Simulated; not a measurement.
# CO2AsF2H3, B3LYP: a self-consistent calculation at fixed positions

Program: an electronic-structure code (development build), plane waves with its own PAW datasets. The system is an isolated atom, molecule or cluster in a periodic box.

## Input

Lengths are in Å, energies in eV and positions fractional. Keys for the starting density, mixing and convergence are left out.

```yaml
crystal:
  lattice:
    - [12.655667, 0.0, 0.0]
    - [0.0, 14.01997, 0.0]
    - [0.0, 0.0, 13.748752]
  atoms:
    - { symbol: C, position: [0.470959798, 0.564634546, 0.504316085] }
    - { symbol: O, position: [0.409528413, 0.630323375, 0.444597054] }
    - { symbol: O, position: [0.4340216, 0.471808538, 0.482351054] }
    - { symbol: As, position: [0.510364615, 0.386683494, 0.561684015] }
    - { symbol: F, position: [0.451758101, 0.591271237, 0.593052313] }
    - { symbol: F, position: [0.570246733, 0.579053489, 0.479690786] }
    - { symbol: H, position: [0.423629097, 0.612142445, 0.376969145] }
    - { symbol: H, position: [0.56692245, 0.461175726, 0.623030855] }
    - { symbol: H, position: [0.590471587, 0.369676625, 0.485983186] }
kpoints:
  mp_grid: { grid: [1, 1, 1], shift: [0, 0, 0] }
magnetization:
  spin_polarized: false
scf:
  occupations: { method: fixed }
hamiltonian:
  pseudopotentials: { kind: paw }
  xc: b3lyp
basis:
  ecutwfc: 420
```

## Result

- Free energy: -7923.5888 eV per cell, -880.3988 eV per atom (its zero depends on the PAW datasets)
- Valence electrons: 48
- k-points at the start of the run: 1
- Spin: not polarised

Electrons near each atom are the smooth valence density's integral over a sphere (radii in Å: C 1.06, O 0.95, As 1.40, F 0.96, H 0.66). The spheres may overlap, only waves up to 11 Å⁻¹ are summed, and the values aren't ionic charges.

| Atom | Electrons |
|---|---|
| C 1 | 5.86 |
| O 2 | 5.94 |
| O 3 | 5.85 |
| As 4 | 14.51 |
| F 5 | 6.93 |
| F 6 | 6.91 |
| H 7 | 1.02 |
| H 8 | 0.71 |
| H 9 | 0.75 |

Long-wave Fourier components of the smooth valence density, as the integral over the cell of the density times exp(-iG·r), in electrons:

| h k l | d, Å | Re | Im |
|---|---|---|---|
| 0 1 0 | 14.020 | -38.7 | 2.09 |
| 0 0 1 | 13.749 | -43.9 | 5.82 |
| 1 0 0 | 12.656 | -44.0 | -4.07 |
| 0 1 1 | 9.816 | 39.1 | -6.50 |
| 0 1 -1 | 9.816 | 31.8 | 2.85 |
| 1 1 0 | 9.394 | 38.6 | 2.11 |
| 1 -1 0 | 9.394 | 32.3 | 4.23 |
| 1 0 1 | 9.311 | 39.5 | -2.44 |
| 1 0 -1 | 9.311 | 40.8 | 9.53 |
| 1 1 1 | 7.756 | -38.1 | 2.98 |
| 1 1 -1 | 7.756 | -32.2 | -6.78 |
| 1 -1 1 | 7.756 | -26.1 | 0.97 |
| 1 -1 -1 | 7.756 | -33.5 | -8.33 |
| 0 2 0 | 7.010 | 16.5 | -3.88 |

This state isn't known to be the ground state.
